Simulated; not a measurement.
# Ni2Te4, BLYP: a self-consistent calculation at fixed positions

Program: an electronic-structure code (development build), plane waves with its own PAW datasets. The cell matches entry 9009113 of the Crystallography Open Database, at 0.988 times its volume per atom.

## Input

Lengths are in Å, energies in eV and positions fractional. Keys for the starting density, mixing and convergence are left out.

```yaml
crystal:
  lattice:
    - [1.92292239, 3.3305952, 0.0]
    - [-1.92292239, 3.3305952, 5.27620817]
    - [3.84584477, 0.0, 5.27620817]
  atoms:
    - { symbol: Ni, position: [0.0, 0.0, 0.0], spin: 2.0 }
    - { symbol: Ni, position: [0.5, 0.5, 0.5], spin: 2.0 }
    - { symbol: Te, position: [0.375, 0.29167, 0.95833] }
    - { symbol: Te, position: [0.875, 0.79167, 0.45833] }
    - { symbol: Te, position: [0.125, 0.20833, 0.54167] }
    - { symbol: Te, position: [0.625, 0.70833, 0.04167] }
kpoints:
  mp_grid: { grid: [5, 3, 3], shift: [0.5, 0.0, 0.0] }
magnetization:
  spin_polarized: true
scf:
  occupations: { method: fermi_dirac, width: 0.0508 }
hamiltonian:
  pseudopotentials: { kind: paw }
  xc: blyp
basis:
  ecutwfc: 420
```

## Result

- Free energy: -39685.8618 eV per cell, -6614.3103 eV per atom (its zero depends on the PAW datasets)
- Energy extrapolated to zero smearing: -39685.8517 eV per cell
- Valence electrons: 100
- k-points at the start of the run: 23
- Spin: collinear, with every site's spin moment under 0.01 μB

Electrons near each atom are the smooth valence density's integral over a sphere (radii in Å: Ni 1.38, Te 1.40). The spheres may overlap, only waves up to 11 Å⁻¹ are summed, and the values aren't ionic charges.

| Atom | Electrons |
|---|---|
| Ni 1 | 17.87 |
| Ni 2 | 17.87 |
| Te 3 | 14.17 |
| Te 4 | 14.17 |
| Te 5 | 14.17 |
| Te 6 | 14.17 |

Long-wave Fourier components of the smooth valence density, as its integral over the cell times exp(-iG·r), in electrons:

| h k l | d, Å | Re | Im |
|---|---|---|---|
| 0 1 1 | 5.276 | 32.6 | 0.00 |
| 0 1 -1 | 3.331 | 8.21 | 0.00 |
| 1 0 1 | 3.331 | 8.22 | 0.00 |
| 1 1 0 | 3.331 | 8.22 | 0.00 |
| 0 2 0 | 2.816 | -4.30 | 0.00 |
| 0 0 2 | 2.816 | 57.1 | 0.00 |
| 1 -1 0 | 2.816 | 57.1 | 0.00 |
| 1 2 1 | 2.816 | 57.1 | 0.00 |
| 1 0 -1 | 2.816 | -4.29 | 0.00 |
| 1 1 2 | 2.816 | -4.30 | 0.00 |
| 0 2 2 | 2.638 | -7.83 | 0.00 |
| 0 3 1 | 2.068 | 34.0 | 0.00 |
| 0 1 3 | 2.068 | 34.0 | 0.00 |
| 1 -2 -1 | 2.068 | 34.0 | 0.00 |

This state isn't known to be the ground state.
